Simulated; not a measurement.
# Si2Tm, r2SCAN: a self-consistent calculation at fixed positions

Program: an electronic-structure code (development build), plane waves with its own PAW datasets. The cell is strained, with displaced atoms. It was generated, and needn't be a real material.

## Input

Lengths are in Å, energies in eV and positions fractional. Keys for the starting density, mixing and convergence are left out.

```yaml
crystal:
  lattice:
    - [3.887472, -0.036379, -0.046129]
    - [-1.975241, 3.322489, 0.001221]
    - [-0.0498, -0.02723, 4.009992]
  atoms:
    - { symbol: Si, position: [0.400571, 0.698154, 0.466346] }
    - { symbol: Si, position: [0.768231, 0.501875, 0.564419] }
    - { symbol: Tm, position: [0.971628, 0.961668, 0.990776] }
kpoints:
  mp_grid: { grid: [5, 5, 5], shift: [0.0, 0.0, 0.5] }
magnetization:
  spin_polarized: false
scf:
  occupations: { method: fermi_dirac }
  lower_state_search: standard
hamiltonian:
  pseudopotentials: { kind: paw }
  xc: r2scan
basis:
  ecutwfc: 500
```

## Result

- Free energy: -14199.0809 eV per cell, -4733.0270 eV per atom (its zero depends on the PAW datasets)
- Energy extrapolated to zero smearing: -14198.9595 eV per cell
- Valence electrons: 31
- k-points at the start of the run: 63
- Spin: not polarised

Electrons near each atom are the smooth valence density's integral over a sphere (radii in Å: Si 1.40, Tm 1.40). The spheres may overlap, only waves up to 11 Å⁻¹ are summed, and the values aren't ionic charges.

| Atom | Electrons |
|---|---|
| Si 1 | 4.00 |
| Si 2 | 4.23 |
| Tm 3 | 21.23 |

Long-wave Fourier components of the smooth valence density, as its integral over the cell times exp(-iG·r), in electrons:

| h k l | d, Å | Re | Im |
|---|---|---|---|
| 0 0 1 | 4.009 | 14.4 | 1.45 |
| 1 -1 0 | 3.378 | 16.3 | -1.13 |
| 1 0 0 | 3.322 | 15.4 | 3.64 |
| 0 1 0 | 3.304 | 14.2 | 5.47 |
| 1 -1 -1 | 2.602 | 14.0 | -1.81 |
| 1 0 -1 | 2.594 | 15.1 | 1.32 |
| 0 1 -1 | 2.567 | 14.7 | 2.20 |
| 1 -1 1 | 2.565 | 14.8 | -0.05 |
| 0 1 1 | 2.532 | 14.3 | 3.35 |
| 1 0 1 | 2.524 | 13.7 | 3.26 |
| 0 0 2 | 2.004 | 11.5 | 1.33 |
| 2 -1 0 | 1.943 | 11.1 | 1.37 |
| 1 -2 0 | 1.932 | 10.6 | -3.43 |
| 1 1 0 | 1.901 | 9.96 | 4.59 |

This state isn't known to be the ground state.
